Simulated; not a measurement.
# Ca, r2SCAN: a self-consistent calculation at fixed positions

Program: an electronic-structure code (development build), plane waves with its own PAW datasets. The system is an isolated atom, molecule or cluster in a periodic box.

## Input

Lengths are in Å, energies in eV and positions fractional. Keys for the starting density, mixing and convergence are left out.

```yaml
crystal:
  lattice:
    - [10.300275, 0.0, 0.0]
    - [0.0, 11.971676, 0.0]
    - [0.0, 0.0, 11.566513]
  atoms:
    - { symbol: Ca, position: [0.546332, 0.701571, 0.229811] }
kpoints:
  mp_grid: { grid: [1, 1, 1], shift: [0.0, 0.0, 0.0] }
magnetization:
  spin_polarized: false
scf:
  occupations: { method: fermi_dirac }
  lower_state_search: "off"
hamiltonian:
  pseudopotentials: { kind: paw }
  xc: r2scan
basis:
  ecutwfc: 500
```

## Result

- Free energy: -1819.6036 eV per cell, -1819.6036 eV per atom (its zero depends on the PAW datasets)
- Energy extrapolated to zero smearing: -1819.6035 eV per cell
- Valence electrons: 10
- k-points at the start of the run: 1
- Spin: not polarised

Electrons near each atom are the smooth valence density's integral over a sphere (radii in Å: Ca 1.40). The spheres may overlap, only waves up to 11 Å⁻¹ are summed, and the values aren't ionic charges.

| Atom | Electrons |
|---|---|
| Ca 1 | 8.18 |

Long-wave Fourier components of the smooth valence density, as its integral over the cell times exp(-iG·r), in electrons:

| h k l | d, Å | Re | Im |
|---|---|---|---|
| 0 1 0 | 11.972 | -2.81 | 8.95 |
| 0 0 1 | 11.566 | 1.18 | -9.27 |
| 1 0 0 | 10.300 | -8.80 | 2.64 |
| 0 1 1 | 8.318 | 8.02 | 3.69 |
| 0 1 -1 | 8.318 | -8.68 | -1.56 |
| 1 1 0 | 7.808 | 0.11 | -8.69 |
| 1 -1 0 | 7.808 | 4.87 | 7.19 |
| 1 0 1 | 7.692 | 1.42 | 8.54 |
| 1 0 -1 | 7.692 | -3.51 | -7.91 |
| 1 1 1 | 6.471 | -8.16 | -1.15 |
| 1 1 -1 | 6.471 | 8.19 | -0.94 |
| 1 -1 1 | 6.471 | 7.35 | -3.72 |
| 1 -1 -1 | 6.471 | -6.18 | 5.45 |
| 0 2 0 | 5.986 | -6.59 | -4.59 |

This state isn't known to be the ground state.
